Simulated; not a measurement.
# K2Au6O8, r2SCAN: a self-consistent calculation at fixed positions

Program: an electronic-structure code (development build), plane waves with its own PAW datasets. The cell is a crystal's, with a point defect. It was generated, and needn't be a real material.

## Input

Lengths are in Å, energies in eV and positions fractional. Keys for the starting density, mixing and convergence are left out.

```yaml
crystal:
  lattice:
    - [6.387565, 0.014606, 0.186239]
    - [0.014606, 6.301955, 0.011175]
    - [0.186239, 0.011175, 6.247313]
  atoms:
    - { symbol: K, position: [0.003697, 0.997547, 0.000568] }
    - { symbol: K, position: [0.495128, 0.507807, 0.498412] }
    - { symbol: Au, position: [0.248391, 0.003481, 0.492164] }
    - { symbol: O, position: [0.509848, 0.748387, 0.996725] }
    - { symbol: Au, position: [0.750511, 0.00437, 0.497418] }
    - { symbol: Au, position: [0.502129, 0.246516, 0.99833] }
    - { symbol: Au, position: [0.004074, 0.513032, 0.750242] }
    - { symbol: Au, position: [0.001125, 0.486856, 0.258717] }
    - { symbol: O, position: [0.249388, 0.248977, 0.250802] }
    - { symbol: O, position: [0.247757, 0.742881, 0.750269] }
    - { symbol: O, position: [0.750833, 0.747291, 0.249152] }
    - { symbol: O, position: [0.756739, 0.243122, 0.743474] }
    - { symbol: O, position: [0.753298, 0.752632, 0.756661] }
    - { symbol: O, position: [0.750681, 0.254141, 0.246776] }
    - { symbol: O, position: [0.248235, 0.246515, 0.752817] }
    - { symbol: Au, position: [0.249379, 0.737734, 0.256607] }
kpoints:
  mp_grid: { grid: [3, 3, 3], shift: [0.0, 0.0, 0.5] }
magnetization:
  spin_polarized: false
scf:
  occupations: { method: gaussian, width: 0.0201 }
  lower_state_search: "off"
hamiltonian:
  pseudopotentials: { kind: paw }
  xc: r2scan
basis:
  ecutwfc: 500
```

## Result

- Free energy: -86591.6764 eV per cell, -5411.9798 eV per atom (its zero depends on the PAW datasets)
- Energy extrapolated to zero smearing: -86591.6758 eV per cell
- Valence electrons: 180
- k-points at the start of the run: 14
- Spin: not polarised

Electrons near each atom are the smooth valence density's integral over a sphere (radii in Å: K 1.40, Au 1.40, O 0.95). The spheres may overlap, only waves up to 11 Å⁻¹ are summed, and the values aren't ionic charges.

| Atom | Electrons |
|---|---|
| K 1 | 7.95 |
| K 2 | 7.98 |
| Au 3 | 17.99 |
| O 4 | 5.24 |
| Au 5 | 17.63 |
| Au 6 | 17.55 |
| Au 7 | 17.63 |
| Au 8 | 18.00 |
| O 9 | 5.54 |
| O 10 | 5.42 |
| O 11 | 5.39 |
| O 12 | 5.50 |
| O 13 | 5.38 |
| O 14 | 5.51 |
| O 15 | 5.48 |
| Au 16 | 18.37 |

Long-wave Fourier components of the smooth valence density, as its integral over the cell times exp(-iG·r), in electrons:

| h k l | d, Å | Re | Im |
|---|---|---|---|
| 1 0 0 | 6.379 | 12.0 | -11.6 |
| 0 1 0 | 6.302 | -0.87 | -0.29 |
| 0 0 1 | 6.239 | -12.4 | -12.0 |
| 1 0 1 | 4.598 | -17.9 | 1.38 |
| 1 1 0 | 4.493 | -6.71 | 11.4 |
| 1 -1 0 | 4.473 | -26.1 | -7.61 |
| 0 1 1 | 4.441 | -7.94 | -8.88 |
| 0 1 -1 | 4.426 | -22.5 | -10.0 |
| 1 0 -1 | 4.335 | 2.02 | 1.26 |
| 1 1 1 | 3.724 | -3.28 | 0.06 |
| 1 -1 1 | 3.704 | 3.29 | -0.94 |
| 1 1 -1 | 3.572 | 1.39 | 17.0 |
| 1 -1 -1 | 3.570 | -0.17 | -17.6 |
| 2 0 0 | 3.190 | -16.7 | -1.63 |

This state isn't known to be the ground state.
